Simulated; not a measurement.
# Pt3Lu, PBE: a self-consistent calculation at fixed positions

Program: an electronic-structure code (development build), plane waves with its own PAW datasets. The cell is strained, with displaced atoms. It was generated, and needn't be a real material.

## Input

Lengths are in Å, energies in eV and positions fractional. Keys for the starting density, mixing and convergence are left out.

```yaml
crystal:
  lattice:
    - [4.019434, -0.020384, -0.04062]
    - [-0.020384, 3.882651, -0.013043]
    - [-0.04062, -0.013043, 3.981521]
  atoms:
    - { symbol: Pt, position: [0.012688, 0.481546, 0.540333] }
    - { symbol: Pt, position: [0.515958, 0.995386, 0.483871] }
    - { symbol: Pt, position: [0.469188, 0.497376, 0.004582] }
    - { symbol: Lu, position: [0.014737, 0.008033, 0.013919] }
kpoints:
  mp_grid: { grid: [5, 5, 5], shift: [0.0, 0.5, 0.5] }
magnetization:
  spin_polarized: false
scf:
  occupations: { method: fermi_dirac }
  lower_state_search: "off"
hamiltonian:
  pseudopotentials: { kind: paw }
  xc: pbe
basis:
  ecutwfc: 420
```

## Result

- Free energy: -52304.6940 eV per cell, -13076.1735 eV per atom (its zero depends on the PAW datasets)
- Energy extrapolated to zero smearing: -52304.6505 eV per cell
- Valence electrons: 79
- k-points at the start of the run: 63
- Spin: not polarised

Electrons near each atom are the smooth valence density's integral over a sphere (radii in Å: Pt 1.40, Lu 1.40). The spheres may overlap, only waves up to 11 Å⁻¹ are summed, and the values aren't ionic charges.

| Atom | Electrons |
|---|---|
| Pt 1 | 17.25 |
| Pt 2 | 17.20 |
| Pt 3 | 17.26 |
| Lu 4 | 23.43 |

Long-wave Fourier components of the smooth valence density, as its integral over the cell times exp(-iG·r), in electrons:

| h k l | d, Å | Re | Im |
|---|---|---|---|
| 1 0 0 | 4.019 | 6.65 | -4.16 |
| 0 0 1 | 3.981 | 6.88 | -0.12 |
| 0 1 0 | 3.882 | 6.52 | -2.36 |
| 1 0 -1 | 2.857 | 6.57 | -6.29 |
| 1 -1 0 | 2.807 | 6.47 | 4.40 |
| 1 0 1 | 2.800 | 6.80 | -1.30 |
| 0 1 -1 | 2.789 | 5.70 | 4.55 |
| 1 1 0 | 2.778 | 6.00 | 0.10 |
| 0 1 1 | 2.770 | 6.20 | -4.83 |
| 1 -1 -1 | 2.304 | 37.7 | 0.92 |
| 1 1 -1 | 2.299 | 37.3 | 2.00 |
| 1 -1 1 | 2.284 | 36.8 | -4.30 |
| 1 1 1 | 2.258 | 36.5 | -3.23 |
| 2 0 0 | 2.009 | 30.9 | -2.19 |

This state isn't known to be the ground state.
